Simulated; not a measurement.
# Sc4Sb4, a composed functional: a self-consistent calculation at fixed positions

Program: an electronic-structure code (development build), plane waves with its own PAW datasets. The cell is strained, with displaced atoms. It was generated, and needn't be a real material.

## Input

Lengths are in Å, energies in eV and positions fractional. Keys for the starting density, mixing and convergence are left out.

```yaml
crystal:
  lattice:
    - [-2.886093, -0.007113, 2.843588]
    - [2.829214, -5.417959, 2.800936]
    - [2.863099, 5.437617, 2.806368]
  atoms:
    - { symbol: Sc, position: [0.996282, 0.247415, 0.74694] }
    - { symbol: Sc, position: [0.00592, 0.746169, 0.251337] }
    - { symbol: Sc, position: [0.502953, 0.245302, 0.249178] }
    - { symbol: Sc, position: [0.489674, 0.749836, 0.749559] }
    - { symbol: Sb, position: [0.007529, 0.008558, 0.986529] }
    - { symbol: Sb, position: [0.993481, 0.501904, 0.507955] }
    - { symbol: Sb, position: [0.517488, 0.017534, 0.502663] }
    - { symbol: Sb, position: [0.513794, 0.491892, 0.00619] }
kpoints:
  mp_grid: { grid: [5, 3, 3], shift: [0.5, 0.5, 0.0] }
magnetization:
  spin_polarized: false
scf:
  occupations: { method: fermi_dirac }
  lower_state_search: "off"
hamiltonian:
  pseudopotentials: { kind: paw }
  xc:
    exchange: { pbe: { weight: 1.0, kappa: 1.004, mu: 0.2222 } }
    correlation: lyp
basis:
  ecutwfc: 420
```

## Result

- Free energy: -34507.1982 eV per cell, -4313.3998 eV per atom (its zero depends on the PAW datasets)
- Energy extrapolated to zero smearing: -34507.1671 eV per cell
- Valence electrons: 104
- k-points at the start of the run: 23
- Spin: not polarised

Electrons near each atom are the smooth valence density's integral over a sphere (radii in Å: Sc 1.40, Sb 1.40). The spheres may overlap, only waves up to 11 Å⁻¹ are summed, and the values aren't ionic charges.

| Atom | Electrons |
|---|---|
| Sc 1 | 9.85 |
| Sc 2 | 9.66 |
| Sc 3 | 9.79 |
| Sc 4 | 9.71 |
| Sb 5 | 13.51 |
| Sb 6 | 13.51 |
| Sb 7 | 13.52 |
| Sb 8 | 13.50 |

Long-wave Fourier components of the smooth valence density, as the integral over the cell of the density times exp(-iG·r), in electrons:

| h k l | d, Å | Re | Im |
|---|---|---|---|
| 0 0 1 | 6.450 | -0.28 | 1.49 |
| 0 1 0 | 6.419 | 0.11 | -2.68 |
| 0 1 -1 | 5.428 | -0.02 | -1.27 |
| 1 0 0 | 4.051 | 0.10 | 1.63 |
| 0 1 1 | 3.995 | 0.06 | 1.02 |
| 1 0 -1 | 3.453 | -0.46 | -2.74 |
| 1 -1 0 | 3.441 | -1.37 | -1.81 |
| 1 1 0 | 3.411 | 0.95 | 0.52 |
| 1 0 1 | 3.409 | -0.06 | 0.51 |
| 0 1 -2 | 3.302 | 0.12 | -4.94 |
| 0 2 -1 | 3.290 | 0.60 | 1.26 |
| 1 1 -1 | 3.252 | 10.8 | -3.51 |
| 1 -1 1 | 3.241 | 11.0 | -0.81 |
| 0 0 2 | 3.225 | 10.9 | -0.66 |

This state isn't known to be the ground state.
